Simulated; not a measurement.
# Bi4Sm2Au2, a composed functional: a self-consistent calculation at fixed positions

Program: an electronic-structure code (development build), plane waves with its own PAW datasets. The cell is a slab in vacuum. It was generated, and needn't be a real material.

## Input

Lengths are in Å, energies in eV and positions fractional. Keys for the starting density, mixing and convergence are left out.

```yaml
crystal:
  lattice:
    - [4.693129, 0.0, 0.0]
    - [-0.099995, -9.523357, 0.0]
    - [0.0, 0.0, 19.5912805]
  atoms:
    - { symbol: Bi, position: [0.269187, 0.823054, 0.44284498] }
    - { symbol: Bi, position: [0.730755, 0.201653, 0.55586773] }
    - { symbol: Sm, position: [0.753505, 0.765477, 0.56613352] }
    - { symbol: Sm, position: [0.193863, 0.241055, 0.43386649] }
    - { symbol: Bi, position: [0.745374, 0.498329, 0.43775611] }
    - { symbol: Bi, position: [0.251226, 0.515652, 0.55886823] }
    - { symbol: Au, position: [0.768979, 0.995293, 0.44207324] }
    - { symbol: Au, position: [0.242887, 0.001906, 0.5532646] }
kpoints:
  mp_grid: { grid: [4, 2, 1], shift: [0.5, 0.0, 0.0] }
magnetization:
  spin_polarized: false
scf:
  occupations: { method: cold, width: 0.0915 }
hamiltonian:
  pseudopotentials: { kind: paw }
  xc: { exchange: r2scan, correlation: pbesol }
efield:
  axis: 3
  dipole_correction: true
  amplitude: 0.129
basis:
  ecutwfc: 500
```

## Result

- Free energy: -92586.6866 eV per cell, -11573.3358 eV per atom (its zero depends on the PAW datasets)
- Energy extrapolated to zero smearing: -92586.6839 eV per cell
- Valence electrons: 130
- k-points at the start of the run: 4
- Spin: not polarised

Electrons near each atom are the smooth valence density's integral over a sphere (radii in Å: Bi 1.40, Sm 1.40, Au 1.40). The spheres may overlap, only waves up to 11 Å⁻¹ are summed, and the values aren't ionic charges.

| Atom | Electrons |
|---|---|
| Bi 1 | 12.86 |
| Bi 2 | 12.79 |
| Sm 3 | 13.67 |
| Sm 4 | 13.68 |
| Bi 5 | 12.81 |
| Bi 6 | 12.81 |
| Au 7 | 17.87 |
| Au 8 | 17.86 |

Long-wave Fourier components of the smooth valence density, as the integral over the cell of the density times exp(-iG·r), in electrons:

| h k l | d, Å | Re | Im |
|---|---|---|---|
| 0 0 1 | 19.591 | -119 | -0.97 |
| 0 0 2 | 9.796 | 89.3 | 1.46 |
| 0 1 0 | 9.523 | 20.9 | 0.66 |
| 0 1 1 | 8.565 | -22.5 | -1.27 |
| 0 1 -1 | 8.565 | -16.9 | 0.11 |
| 0 1 2 | 6.828 | 21.0 | 1.54 |
| 0 1 -2 | 6.828 | 11.5 | -0.85 |
| 0 0 3 | 6.530 | -49.0 | -1.25 |
| 0 1 3 | 5.386 | -16.3 | -1.43 |
| 0 1 -3 | 5.386 | -5.88 | 1.38 |
| 0 0 4 | 4.898 | 7.91 | 0.40 |
| 0 2 0 | 4.762 | 13.9 | 2.06 |
| 1 0 0 | 4.693 | 3.77 | 0.64 |
| 0 2 1 | 4.627 | -7.86 | -3.30 |

This state isn't known to be the ground state. Spin polarisation was switched off, and a magnetic state may lie much lower.
